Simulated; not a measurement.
# Na5ReO6, PBEsol: a self-consistent calculation at fixed positions

Program: an electronic-structure code (development build), plane waves with its own PAW datasets. The cell is a slab in vacuum. It was generated, and needn't be a real material.

## Input

Lengths are in Å, energies in eV and positions fractional. Keys for the starting density, mixing and convergence are left out.

```yaml
crystal:
  lattice:
    - [8.023819, 0.0, 0.0]
    - [-0.596507, 4.995098, 0.0]
    - [0.0, 0.0, 19.97358116]
  atoms:
    - { symbol: Na, position: [0.927391, 0.404091, 0.45116486] }
    - { symbol: Na, position: [0.776094, 0.828632, 0.50155835] }
    - { symbol: Na, position: [0.254345, 0.328047, 0.50168043] }
    - { symbol: Na, position: [0.424678, 0.889714, 0.45119991] }
    - { symbol: Na, position: [0.15799, 0.771482, 0.54802348] }
    - { symbol: Re, position: [0.618708, 0.277632, 0.55585178] }
    - { symbol: O, position: [0.038904, 0.069746, 0.48850172] }
    - { symbol: O, position: [0.537556, 0.523667, 0.51276986] }
    - { symbol: O, position: [0.647439, 0.185198, 0.46583634] }
    - { symbol: O, position: [0.149476, 0.688111, 0.44414822] }
    - { symbol: O, position: [0.429323, 0.087321, 0.54529539] }
    - { symbol: O, position: [0.822342, 0.469501, 0.54563867] }
kpoints:
  mp_grid: { grid: [3, 4, 1], shift: [0.0, 0.5, 0.0] }
magnetization:
  spin_polarized: false
scf:
  occupations: { method: fermi_dirac }
hamiltonian:
  pseudopotentials: { kind: paw }
  xc: pbesol
basis:
  ecutwfc: 420
efield:
  axis: 3
  dipole_correction: true
```

## Result

- Free energy: -21474.6954 eV per cell, -1789.5579 eV per atom (its zero depends on the PAW datasets)
- Energy extrapolated to zero smearing: -21474.5596 eV per cell
- Valence electrons: 96
- k-points at the start of the run: 6
- Spin: not polarised

Electrons near each atom are the smooth valence density's integral over a sphere (radii in Å: Na 1.40, Re 1.40, O 0.95). The spheres may overlap, only waves up to 11 Å⁻¹ are summed, and the values aren't ionic charges.

| Atom | Electrons |
|---|---|
| Na 1 | 8.68 |
| Na 2 | 8.61 |
| Na 3 | 8.67 |
| Na 4 | 8.52 |
| Na 5 | 8.49 |
| Re 6 | 15.47 |
| O 7 | 5.46 |
| O 8 | 5.83 |
| O 9 | 5.67 |
| O 10 | 5.43 |
| O 11 | 5.85 |
| O 12 | 5.73 |

Long-wave Fourier components of the smooth valence density, as its integral over the cell times exp(-iG·r), in electrons:

| h k l | d, Å | Re | Im |
|---|---|---|---|
| 0 0 1 | 19.974 | -92.0 | 2.51 |
| 0 0 2 | 9.987 | 80.8 | -4.37 |
| 1 0 0 | 7.967 | -6.51 | 4.39 |
| 1 0 1 | 7.400 | 3.25 | -8.27 |
| 1 0 -1 | 7.400 | 8.85 | 0.01 |
| 0 0 3 | 6.658 | -64.4 | 5.19 |
| 1 0 2 | 6.228 | 0.07 | 10.9 |
| 1 0 -2 | 6.228 | -9.65 | -4.00 |
| 1 0 3 | 5.109 | -2.65 | -12.0 |
| 1 0 -3 | 5.109 | 8.81 | 6.81 |
| 0 1 0 | 4.995 | -2.26 | -8.53 |
| 0 0 4 | 4.993 | 45.6 | -5.02 |
| 0 1 1 | 4.846 | 5.37 | 7.12 |
| 0 1 -1 | 4.846 | -1.32 | 9.08 |

This state isn't known to be the ground state.
